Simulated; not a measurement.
# Al2Pd2, PBE: a self-consistent calculation at fixed positions

Program: an electronic-structure code (development build), plane waves with its own PAW datasets. The cell is a known structure type with other elements put in, at an estimated volume. It was generated, and needn't be a real material.

## Input

Lengths are in Å, energies in eV and positions fractional. Keys for the starting density, mixing and convergence are left out.

```yaml
crystal:
  lattice:
    - [0.0, 2.62317445, 2.62317445]
    - [5.24634889, 0.0, 5.24634889]
    - [2.62317445, 2.62317445, 0.0]
  atoms:
    - { symbol: Al, position: [0.0, 0.0, 0.0] }
    - { symbol: Al, position: [0.0, 0.5, 0.0] }
    - { symbol: Pd, position: [0.25, 0.125, 0.25] }
    - { symbol: Pd, position: [0.25, 0.625, 0.25] }
kpoints:
  mp_grid: { grid: [6, 3, 6], shift: [0.0, 0.0, 0.0] }
magnetization:
  spin_polarized: false
scf:
  occupations: { method: gaussian, width: 0.0803 }
hamiltonian:
  pseudopotentials: { kind: paw }
  xc: pbe
basis:
  ecutwfc: 420
```

## Result

- Free energy: -15020.1238 eV per cell, -3755.0309 eV per atom (its zero depends on the PAW datasets)
- Energy extrapolated to zero smearing: -15020.1184 eV per cell
- Valence electrons: 42
- k-points at the start of the run: 16
- Spin: not polarised

Electrons near each atom are the smooth valence density's integral over a sphere (radii in Å: Al 1.40, Pd 1.40). The spheres may overlap, only waves up to 11 Å⁻¹ are summed, and the values aren't ionic charges.

| Atom | Electrons |
|---|---|
| Al 1 | 2.84 |
| Al 2 | 2.84 |
| Pd 3 | 17.66 |
| Pd 4 | 17.66 |

Long-wave Fourier components of the smooth valence density, as its integral over the cell times exp(-iG·r), in electrons:

| h k l | d, Å | Re | Im |
|---|---|---|---|
| 0 0 1 | 3.029 | 1.01 | -23.5 |
| 1 0 0 | 3.029 | 1.01 | -23.5 |
| 1 2 1 | 3.029 | 1.01 | 23.5 |
| 0 2 0 | 3.029 | 1.01 | -23.5 |
| 0 2 1 | 2.623 | -20.2 | 0.00 |
| 1 0 1 | 2.623 | -20.2 | 0.00 |
| 1 2 0 | 2.623 | -20.2 | 0.00 |
| 1 0 -1 | 1.855 | 12.9 | 0.00 |
| 1 2 2 | 1.855 | 12.9 | 0.00 |
| 2 2 1 | 1.855 | 12.9 | 0.00 |
| 1 -2 0 | 1.855 | 12.9 | 0.00 |
| 0 2 -1 | 1.855 | 12.9 | 0.00 |
| 1 4 1 | 1.855 | 12.9 | 0.00 |
| 2 2 0 | 1.582 | -0.37 | 9.50 |

This state isn't known to be the ground state.
